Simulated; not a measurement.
# LiCs2F6Ga, HSE06: a self-consistent calculation at fixed positions

Program: an electronic-structure code (development build), plane waves with its own PAW datasets. The cell matches entry 1529579 of the Crystallography Open Database, at 0.988 times its volume per atom.

## Input

Lengths are in Å, energies in eV and positions fractional. Keys for the starting density, mixing and convergence are left out.

```yaml
crystal:
  lattice:
    - [3.111633, 5.389503, 0.0]
    - [-3.111633, 5.389503, 0.0]
    - [0.0, 0.0, 5.065055]
  atoms:
    - { symbol: Li, position: [0.0, 0.0, 0.5] }
    - { symbol: Cs, position: [0.3333, 0.3333, 0.2699] }
    - { symbol: Cs, position: [0.6666, 0.6667, 0.7301] }
    - { symbol: F, position: [0.1388, 0.1392, 0.7618] }
    - { symbol: F, position: [0.722, 0.1388, 0.7618] }
    - { symbol: F, position: [0.1392, 0.722, 0.7618] }
    - { symbol: F, position: [0.278, 0.8608, 0.2382] }
    - { symbol: F, position: [0.8608, 0.8612, 0.2382] }
    - { symbol: F, position: [0.8612, 0.278, 0.2382] }
    - { symbol: Ga, position: [0.0, 0.0, 0.0] }
kpoints:
  mp_grid: { grid: [2, 2, 2], shift: [0, 0, 0] }
magnetization:
  spin_polarized: false
scf:
  occupations: { method: fermi_dirac }
hamiltonian:
  pseudopotentials: { kind: paw }
  xc: hse06
basis:
  ecutwfc: 420
```

## Result

The hybrid ran on the mesh above. Its free energy and density were then corrected to a 4×4×4 mesh, by adding the change that a PBE run showed between the two meshes.

- Free energy: -20200.5111 eV per cell, -2020.0511 eV per atom (its zero depends on the PAW datasets)
- Valence electrons: 76
- k-points at the start of the run: 6
- Spin: not polarised

Electrons near each atom are the smooth valence density's integral over a sphere (radii in Å: Li 1.40, Cs 1.40, F 0.96, Ga 1.40). The spheres may overlap, only waves up to 11 Å⁻¹ are summed, and the values aren't ionic charges.

| Atom | Electrons |
|---|---|
| Li 1 | 3.78 |
| Cs 2 | 6.69 |
| Cs 3 | 6.69 |
| F 4 | 6.76 |
| F 5 | 6.76 |
| F 6 | 6.76 |
| F 7 | 6.76 |
| F 8 | 6.76 |
| F 9 | 6.76 |
| Ga 10 | 13.04 |

Long-wave Fourier components of the smooth valence density, as its integral over the cell times exp(-iG·r), in electrons:

| h k l | d, Å | Re | Im |
|---|---|---|---|
| 0 1 0 | 5.389 | 22.0 | 0.00 |
| 1 0 0 | 5.389 | 22.0 | 0.00 |
| 1 1 0 | 5.389 | 22.0 | 0.00 |
| 0 0 1 | 5.065 | 9.98 | 0.00 |
| 0 1 1 | 3.691 | 8.57 | 0.00 |
| 0 1 -1 | 3.691 | 9.87 | 0.00 |
| 1 1 1 | 3.691 | 9.87 | 0.00 |
| 1 1 -1 | 3.691 | 8.57 | 0.00 |
| 1 0 1 | 3.691 | 8.57 | 0.00 |
| 1 0 -1 | 3.691 | 9.87 | 0.00 |
| 1 2 0 | 3.112 | 9.12 | 0.06 |
| 1 -1 0 | 3.112 | 9.12 | 0.06 |
| 2 1 0 | 3.112 | 9.12 | -0.05 |
| 0 2 0 | 2.695 | -5.53 | 0.00 |

This state isn't known to be the ground state.
